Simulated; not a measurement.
# Se6Gd2Ba2Au2, PBE: a self-consistent calculation at fixed positions

Program: an electronic-structure code (development build), plane waves with its own PAW datasets. The cell is disordered. It was generated, and needn't be a real material.

## Input

Lengths are in Å, energies in eV and positions fractional. Keys for the starting density, mixing and convergence are left out.

```yaml
crystal:
  lattice:
    - [7.039767, 0.282786, 0.220366]
    - [-0.386064, 6.293888, 0.556293]
    - [-0.097249, -0.537581, 7.110737]
  atoms:
    - { symbol: Se, position: [0.009967, 0.61527, 0.408725] }
    - { symbol: Se, position: [0.211572, 0.191953, 0.462824] }
    - { symbol: Se, position: [0.378228, 0.522362, 0.354951] }
    - { symbol: Se, position: [0.785723, 0.288728, 0.98778] }
    - { symbol: Gd, position: [0.441589, 0.865522, 0.635813] }
    - { symbol: Gd, position: [0.310557, 0.363832, 0.820722] }
    - { symbol: Ba, position: [0.93866, 0.959502, 0.726536] }
    - { symbol: Ba, position: [0.391674, 0.949429, 0.139729] }
    - { symbol: Se, position: [0.067283, 0.260759, 0.17086] }
    - { symbol: Se, position: [0.777513, 0.913081, 0.333997] }
    - { symbol: Au, position: [0.039799, 0.640868, 0.043946] }
    - { symbol: Au, position: [0.653656, 0.638336, 0.938531] }
kpoints:
  mp_grid: { grid: [3, 3, 3], shift: [0.5, 0.0, 0.0] }
magnetization:
  spin_polarized: false
scf:
  occupations: { method: cold, width: 0.0216 }
  lower_state_search: "off"
hamiltonian:
  pseudopotentials: { kind: paw }
  xc: pbe
basis:
  ecutwfc: 420
```

## Result

- Free energy: -89665.5907 eV per cell, -7472.1326 eV per atom (its zero depends on the PAW datasets)
- Energy extrapolated to zero smearing: -89665.5918 eV per cell
- Valence electrons: 190
- k-points at the start of the run: 14
- Spin: not polarised

Electrons near each atom are the smooth valence density's integral over a sphere (radii in Å: Se 1.40, Gd 1.40, Ba 1.40, Au 1.40). The spheres may overlap, only waves up to 11 Å⁻¹ are summed, and the values aren't ionic charges.

| Atom | Electrons |
|---|---|
| Se 1 | 14.96 |
| Se 2 | 15.30 |
| Se 3 | 15.02 |
| Se 4 | 15.17 |
| Gd 5 | 15.87 |
| Gd 6 | 15.86 |
| Ba 7 | 7.50 |
| Ba 8 | 7.50 |
| Se 9 | 15.27 |
| Se 10 | 14.98 |
| Au 11 | 17.96 |
| Au 12 | 17.95 |

Long-wave Fourier components of the smooth valence density, as its integral over the cell times exp(-iG·r), in electrons:

| h k l | d, Å | Re | Im |
|---|---|---|---|
| 0 0 1 | 7.130 | 11.5 | -17.8 |
| 1 0 0 | 7.047 | 14.2 | -15.1 |
| 0 1 0 | 6.329 | -19.1 | 7.49 |
| 1 0 1 | 5.050 | 7.09 | 0.59 |
| 1 0 -1 | 4.976 | 8.93 | 51.8 |
| 0 1 1 | 4.766 | -24.4 | -2.80 |
| 1 -1 0 | 4.752 | 15.3 | 22.2 |
| 0 1 -1 | 4.701 | -22.3 | -11.6 |
| 1 1 0 | 4.666 | -28.8 | 1.16 |
| 1 -1 -1 | 3.955 | -22.2 | -14.0 |
| 1 -1 1 | 3.954 | -2.59 | -6.03 |
| 1 1 1 | 3.940 | 21.8 | -5.69 |
| 1 1 -1 | 3.869 | -0.12 | -19.1 |
| 0 0 2 | 3.565 | 18.9 | 24.4 |

This state isn't known to be the ground state.
